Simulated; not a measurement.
# Ge2Zn2Se8V4, PBE +U: a self-consistent calculation at fixed positions

Program: an electronic-structure code (development build), plane waves with its own PAW datasets. The cell is disordered. It was generated, and needn't be a real material.

## Input

Lengths are in Å, energies in eV and positions fractional. Keys for the starting density, mixing and convergence are left out.

```yaml
crystal:
  lattice:
    - [7.814449, 1.118699, 0.765805]
    - [0.597746, 7.183554, -1.005988]
    - [0.048699, 1.381748, 7.116035]
  atoms:
    - { symbol: Ge, position: [0.058343, 0.828844, 0.154881] }
    - { symbol: Ge, position: [0.516726, 0.882049, 0.211088] }
    - { symbol: Zn, position: [0.264045, 0.206366, 0.205428] }
    - { symbol: Zn, position: [0.382603, 0.553951, 0.212573] }
    - { symbol: Se, position: [0.959217, 0.129205, 0.415034] }
    - { symbol: Se, position: [0.750067, 0.858722, 0.471751] }
    - { symbol: Se, position: [0.188266, 0.490947, 0.936556] }
    - { symbol: Se, position: [0.603105, 0.239562, 0.367026] }
    - { symbol: Se, position: [0.680658, 0.778386, 0.854275] }
    - { symbol: Se, position: [0.38304, 0.562694, 0.597715] }
    - { symbol: Se, position: [0.759629, 0.536333, 0.198303] }
    - { symbol: Se, position: [0.008392, 0.255105, 0.793233] }
    - { symbol: V, position: [0.620618, 0.372454, 0.879867] }
    - { symbol: V, position: [0.048978, 0.846123, 0.731115] }
    - { symbol: V, position: [0.399397, 0.095086, 0.715103] }
    - { symbol: V, position: [0.04367, 0.51385, 0.452501] }
kpoints:
  mp_grid: { grid: [3, 3, 3], shift: [0.5, 0.0, 0.5] }
magnetization:
  spin_polarized: false
scf:
  occupations: { method: fermi_dirac }
  lower_state_search: "off"
hamiltonian:
  pseudopotentials: { kind: paw }
  xc: pbe
  hubbard:
    projectors: all-electron-ortho-atomic
    sites: [{ species: V, l: d, u_eff: 5.66 }]
basis:
  ecutwfc: 420
```

## Result

- Free energy: -70604.9297 eV per cell, -4412.8081 eV per atom (its zero depends on the PAW datasets)
- Energy extrapolated to zero smearing: -70604.7674 eV per cell
- Valence electrons: 232
- k-points at the start of the run: 14
- Spin: not polarised

Electrons near each atom are the smooth valence density's integral over a sphere (radii in Å: Ge 1.40, Zn 1.40, Se 1.40, V 1.40). The spheres may overlap, only waves up to 11 Å⁻¹ are summed, and the values aren't ionic charges.

| Atom | Electrons |
|---|---|
| Ge 1 | 12.44 |
| Ge 2 | 12.52 |
| Zn 3 | 10.94 |
| Zn 4 | 11.01 |
| Se 5 | 14.79 |
| Se 6 | 14.80 |
| Se 7 | 14.81 |
| Se 8 | 14.77 |
| Se 9 | 14.78 |
| Se 10 | 14.80 |
| Se 11 | 14.79 |
| Se 12 | 14.81 |
| V 13 | 11.57 |
| V 14 | 11.58 |
| V 15 | 11.51 |
| V 16 | 11.59 |

Eigenvalues of the Hubbard occupation matrices (for one spin):

- V 13 3d: 0.01 0.03 0.04 0.90 0.92
- V 14 3d: 0.03 0.03 0.05 0.82 0.93
- V 15 3d: 0.01 0.02 0.03 0.88 0.94
- V 16 3d: 0.03 0.03 0.05 0.81 0.94

Long-wave Fourier components of the smooth valence density, as its integral over the cell times exp(-iG·r), in electrons:

| h k l | d, Å | Re | Im |
|---|---|---|---|
| 1 0 0 | 7.704 | 1.15 | 3.92 |
| 0 0 1 | 7.186 | -8.57 | -11.7 |
| 0 1 0 | 7.118 | -15.6 | 2.64 |
| 1 1 0 | 5.850 | -5.59 | 13.3 |
| 1 0 1 | 5.601 | 4.93 | -1.82 |
| 0 1 1 | 5.128 | -14.2 | 8.36 |
| 0 1 -1 | 4.990 | -18.6 | 6.48 |
| 1 0 -1 | 4.966 | -12.9 | -20.1 |
| 1 1 1 | 4.812 | -10.7 | -14.9 |
| 1 -1 0 | 4.770 | 20.5 | 17.0 |
| 1 1 -1 | 4.304 | -7.72 | -10.8 |
| 1 -1 1 | 4.081 | -9.94 | -9.64 |
| 1 -1 -1 | 3.875 | 13.1 | -18.8 |
| 2 0 0 | 3.852 | 16.0 | -20.9 |

This state isn't known to be the ground state.
